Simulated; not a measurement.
# Be4C2, r2SCAN: a self-consistent calculation at fixed positions

Program: an electronic-structure code (development build), plane waves with its own PAW datasets. The cell is a known structure type with other elements put in, at an estimated volume, with no exact symmetry. It was generated, and needn't be a real material.

## Input

Lengths are in Å, energies in eV and positions fractional. Keys for the starting density, mixing and convergence are left out.

```yaml
crystal:
  lattice:
    - [-4.41092012, 2.12274681, 2.12551472]
    - [2.22205335, 0.00999405, 2.14870725]
    - [2.24848168, 2.22522333, -0.01643327]
  atoms:
    - { symbol: Be, position: [0.133562, 0.401299, 0.373968] }
    - { symbol: Be, position: [0.622244, 0.896827, 0.852509] }
    - { symbol: Be, position: [0.374382, 0.124047, 0.106799] }
    - { symbol: Be, position: [0.862452, 0.61318, 0.650076] }
    - { symbol: C, position: [0.997538, 0.011365, 0.990637] }
    - { symbol: C, position: [0.511165, 0.532413, 0.486669] }
kpoints:
  mp_grid: { grid: [4, 7, 7], shift: [0.5, 0.0, 0.5] }
magnetization:
  spin_polarized: false
scf:
  occupations: { method: methfessel_paxton, width: 0.0176 }
  lower_state_search: "off"
hamiltonian:
  pseudopotentials: { kind: paw }
  xc: r2scan
basis:
  ecutwfc: 500
```

## Result

- Free energy: -878.1244 eV per cell, -146.3541 eV per atom (its zero depends on the PAW datasets)
- Energy extrapolated to zero smearing: -878.1244 eV per cell
- Valence electrons: 16
- k-points at the start of the run: 98
- Spin: not polarised

Electrons near each atom are the smooth valence density's integral over a sphere (radii in Å: Be 1.31, C 1.06). The spheres may overlap, only waves up to 11 Å⁻¹ are summed, and the values aren't ionic charges.

| Atom | Electrons |
|---|---|
| Be 1 | 2.93 |
| Be 2 | 3.11 |
| Be 3 | 2.98 |
| Be 4 | 3.13 |
| C 5 | 4.13 |
| C 6 | 4.20 |

Long-wave Fourier components of the smooth valence density, as the integral over the cell of the density times exp(-iG·r), in electrons:

| h k l | d, Å | Re | Im |
|---|---|---|---|
| 1 0 0 | 4.979 | -0.10 | 0.31 |
| 1 -1 -1 | 2.682 | -0.06 | -0.19 |
| 0 0 1 | 2.676 | 0.03 | 0.10 |
| 0 1 0 | 2.609 | 0.01 | 0.29 |
| 1 0 -1 | 2.560 | 4.31 | -0.41 |
| 0 1 1 | 2.534 | 4.19 | -0.28 |
| 1 -1 0 | 2.520 | 3.95 | 0.45 |
| 2 0 0 | 2.489 | 3.86 | -0.24 |
| 2 -1 -1 | 2.220 | 2.44 | -0.02 |
| 1 0 1 | 2.196 | 2.40 | 0.11 |
| 1 1 0 | 2.147 | 2.28 | -0.49 |
| 2 0 -1 | 2.015 | 0.05 | 0.31 |
| 2 -1 0 | 2.005 | -0.02 | 0.04 |
| 1 1 1 | 1.987 | -0.01 | 0.23 |

This state isn't known to be the ground state.
